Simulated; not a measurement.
# Bi2PrBrO4, revPBE: a self-consistent calculation at fixed positions

Program: an electronic-structure code (development build), plane waves with its own PAW datasets. The cell is strained, with displaced atoms. It was generated, and needn't be a real material.

## Input

Lengths are in Å, energies in eV and positions fractional. Keys for the starting density, mixing and convergence are left out.

```yaml
crystal:
  lattice:
    - [3.913777, -0.060524, 0.056707]
    - [-0.060524, 3.786961, -0.074915]
    - [0.132944, -0.175629, 8.91129]
  atoms:
    - { symbol: Bi, position: [0.497331, 0.517757, 0.730891] }
    - { symbol: Bi, position: [0.524735, 0.494634, 0.28523] }
    - { symbol: Pr, position: [0.004978, 0.025819, 0.989465] }
    - { symbol: Br, position: [0.99847, 0.990446, 0.507394] }
    - { symbol: O, position: [0.536403, 0.02036, 0.834061] }
    - { symbol: O, position: [0.983711, 0.511174, 0.84092] }
    - { symbol: O, position: [0.470171, 0.981474, 0.158126] }
    - { symbol: O, position: [0.027974, 0.520538, 0.169633] }
kpoints:
  mp_grid: { grid: [5, 5, 2], shift: [0.5, 0.5, 0.5] }
magnetization:
  spin_polarized: false
scf:
  occupations: { method: fermi_dirac, width: 0.0271 }
  lower_state_search: "off"
hamiltonian:
  pseudopotentials: { kind: paw }
  xc: revpbe
basis:
  ecutwfc: 420
```

## Result

- Free energy: -36822.3719 eV per cell, -4602.7965 eV per atom (its zero depends on the PAW datasets)
- Energy extrapolated to zero smearing: -36822.3432 eV per cell
- Valence electrons: 74
- k-points at the start of the run: 25
- Spin: not polarised

Electrons near each atom are the smooth valence density's integral over a sphere (radii in Å: Bi 1.40, Pr 1.40, Br 1.40, O 0.95). The spheres may overlap, only waves up to 11 Å⁻¹ are summed, and the values aren't ionic charges.

| Atom | Electrons |
|---|---|
| Bi 1 | 12.95 |
| Bi 2 | 12.79 |
| Pr 3 | 10.54 |
| Br 4 | 6.12 |
| O 5 | 5.80 |
| O 6 | 5.78 |
| O 7 | 5.69 |
| O 8 | 5.70 |

Long-wave Fourier components of the smooth valence density, as its integral over the cell times exp(-iG·r), in electrons:

| h k l | d, Å | Re | Im |
|---|---|---|---|
| 0 0 1 | 8.903 | 12.6 | 1.21 |
| 0 0 2 | 4.452 | -16.7 | 2.75 |
| 1 0 0 | 3.911 | -7.55 | 0.98 |
| 0 1 0 | 3.783 | -7.78 | 0.74 |
| 1 0 1 | 3.619 | 5.03 | -0.50 |
| 1 0 -1 | 3.544 | 7.70 | -0.76 |
| 0 1 -1 | 3.532 | 6.36 | -1.68 |
| 0 1 1 | 3.434 | 6.35 | -0.11 |
| 1 0 2 | 2.981 | 19.3 | -1.45 |
| 0 0 3 | 2.968 | -7.68 | 0.57 |
| 0 1 -2 | 2.940 | 21.1 | -0.15 |
| 1 0 -2 | 2.898 | 25.0 | -0.60 |
| 0 1 2 | 2.829 | 23.2 | -3.05 |
| 1 -1 0 | 2.762 | 4.48 | -0.31 |

This state isn't known to be the ground state.
